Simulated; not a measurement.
# Ti3Tl3Ce3, PBE: a self-consistent calculation at fixed positions

Program: an electronic-structure code (development build), plane waves with its own PAW datasets. The cell is a known structure type with other elements put in, at an estimated volume. It was generated, and needn't be a real material.

## Input

Lengths are in Å, energies in eV and positions fractional. Keys for the starting density, mixing and convergence are left out.

```yaml
crystal:
  lattice:
    - [7.75935972, 0.0, 0.0]
    - [-3.87967986, 6.71980311, 0.0]
    - [0.0, 0.0, 3.92223783]
  atoms:
    - { symbol: Ti, position: [0.0, 0.0, 0.5], spin: 1.0 }
    - { symbol: Tl, position: [0.245, 0.0, 0.0], spin: 0.0 }
    - { symbol: Tl, position: [0.755, 0.755, 0.0], spin: 0.0 }
    - { symbol: Tl, position: [0.0, 0.245, 0.0], spin: 0.0 }
    - { symbol: Ti, position: [0.3333, 0.6667, 0.0], spin: 1.0 }
    - { symbol: Ti, position: [0.6667, 0.3333, 0.0], spin: 1.0 }
    - { symbol: Ce, position: [0.585, 0.0, 0.5], spin: 1.0 }
    - { symbol: Ce, position: [0.415, 0.415, 0.5], spin: 1.0 }
    - { symbol: Ce, position: [0.0, 0.585, 0.5], spin: 1.0 }
kpoints:
  mp_grid: { grid: [3, 3, 5], shift: [0.0, 0.0, 0.0] }
magnetization:
  spin_polarized: true
scf:
  occupations: { method: methfessel_paxton, width: 0.1321 }
hamiltonian:
  pseudopotentials: { kind: paw }
  xc: pbe
basis:
  ecutwfc: 420
```

## Result

- Free energy: -61556.1495 eV per cell, -6839.5722 eV per atom (its zero depends on the PAW datasets)
- Energy extrapolated to zero smearing: -61556.1503 eV per cell
- Valence electrons: 111
- k-points at the start of the run: 12
- Spin: collinear
- Total spin moment of the cell: about 6.9 μB

Electrons near each atom are the smooth valence density's integral over a sphere (radii in Å: Ti 1.40, Tl 1.40, Ce 1.40). The spheres may overlap, only waves up to 11 Å⁻¹ are summed, and the values aren't ionic charges. The spin moments are the program's own, from other spheres that don't overlap.

| Atom | Electrons | Spin moment, μB |
|---|---|---|
| Ti 1 | 11.05 | 0.80 |
| Tl 2 | 11.57 | 0.01 |
| Tl 3 | 11.57 | 0.01 |
| Tl 4 | 11.57 | 0.01 |
| Ti 5 | 10.91 | 1.09 |
| Ti 6 | 10.91 | 1.09 |
| Ce 7 | 9.46 | 0.85 |
| Ce 8 | 9.46 | 0.85 |
| Ce 9 | 9.46 | 0.85 |

Long-wave Fourier components of the smooth valence density, as its integral over the cell times exp(-iG·r), in electrons:

| h k l | d, Å | Re | Im |
|---|---|---|---|
| 0 1 0 | 6.720 | 4.97 | 0.00 |
| 1 0 0 | 6.720 | 4.97 | 0.00 |
| 1 -1 0 | 6.720 | 4.96 | 0.00 |
| 0 0 1 | 3.922 | 15.2 | 0.00 |
| 1 1 0 | 3.880 | 9.85 | -4.56 |
| 1 -2 0 | 3.880 | 9.85 | -4.56 |
| 2 -1 0 | 3.880 | 9.85 | 4.56 |
| 0 1 1 | 3.387 | -3.68 | 0.00 |
| 0 1 -1 | 3.387 | -3.68 | 0.00 |
| 1 0 1 | 3.387 | -3.68 | 0.00 |
| 1 0 -1 | 3.387 | -3.68 | 0.00 |
| 1 -1 1 | 3.387 | -3.69 | 0.00 |
| 1 -1 -1 | 3.387 | -3.69 | 0.00 |
| 0 2 0 | 3.360 | 2.94 | 0.00 |

This state isn't known to be the ground state. An open f shell has many self-consistent states, and a run often ends in a higher one.
